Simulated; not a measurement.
# ITmO4Bi, PBE: a self-consistent calculation at fixed positions

Program: an electronic-structure code (development build), plane waves with its own PAW datasets. The cell is a crystal's, with a point defect. It was generated, and needn't be a real material.

## Input

Lengths are in Å, energies in eV and positions fractional. Keys for the starting density, mixing and convergence are left out.

```yaml
crystal:
  lattice:
    - [3.832539, -0.038423, 0.012917]
    - [-0.038423, 3.838972, 0.018716]
    - [0.031779, 0.046047, 9.385537]
  atoms:
    - { symbol: I, position: [0.061492, 0.033785, 0.514495] }
    - { symbol: Tm, position: [0.944811, 0.958558, 0.998158] }
    - { symbol: O, position: [0.52819, 0.020947, 0.846215] }
    - { symbol: O, position: [0.946097, 0.554709, 0.852475] }
    - { symbol: O, position: [0.57827, 0.991504, 0.141383] }
    - { symbol: O, position: [0.031816, 0.498004, 0.158029] }
    - { symbol: Bi, position: [0.493871, 0.559399, 0.753547] }
kpoints:
  mp_grid: { grid: [5, 5, 2], shift: [0.5, 0.5, 0.0] }
magnetization:
  spin_polarized: false
scf:
  occupations: { method: fermi_dirac }
  lower_state_search: "off"
hamiltonian:
  pseudopotentials: { kind: paw }
  xc: pbe
basis:
  ecutwfc: 420
```

## Result

- Free energy: -35085.6360 eV per cell, -5012.2337 eV per atom (its zero depends on the PAW datasets)
- Energy extrapolated to zero smearing: -35085.3761 eV per cell
- Valence electrons: 79
- k-points at the start of the run: 26
- Spin: not polarised

Electrons near each atom are the smooth valence density's integral over a sphere (radii in Å: I 1.40, Tm 1.40, O 0.95, Bi 1.40). The spheres may overlap, only waves up to 11 Å⁻¹ are summed, and the values aren't ionic charges.

| Atom | Electrons |
|---|---|
| I 1 | 14.97 |
| Tm 2 | 21.28 |
| O 3 | 5.80 |
| O 4 | 5.82 |
| O 5 | 5.41 |
| O 6 | 5.27 |
| Bi 7 | 13.12 |

Long-wave Fourier components of the smooth valence density, as its integral over the cell times exp(-iG·r), in electrons:

| h k l | d, Å | Re | Im |
|---|---|---|---|
| 0 0 1 | 9.385 | 19.9 | 15.4 |
| 0 0 2 | 4.692 | 14.4 | -1.44 |
| 0 1 0 | 3.838 | 20.2 | 6.78 |
| 1 0 0 | 3.832 | 18.4 | 5.05 |
| 0 1 1 | 3.565 | 1.85 | 1.02 |
| 1 0 1 | 3.556 | 4.95 | 3.76 |
| 0 1 -1 | 3.540 | 9.43 | 14.2 |
| 1 0 -1 | 3.539 | 5.61 | 21.3 |
| 0 0 3 | 3.128 | -11.6 | -4.70 |
| 0 1 2 | 2.986 | 31.2 | -2.97 |
| 1 0 2 | 2.978 | 29.3 | -0.63 |
| 1 0 -2 | 2.958 | 32.7 | 2.96 |
| 0 1 -2 | 2.957 | 33.6 | 0.78 |
| 1 -1 0 | 2.740 | 15.3 | 3.03 |

This state isn't known to be the ground state.
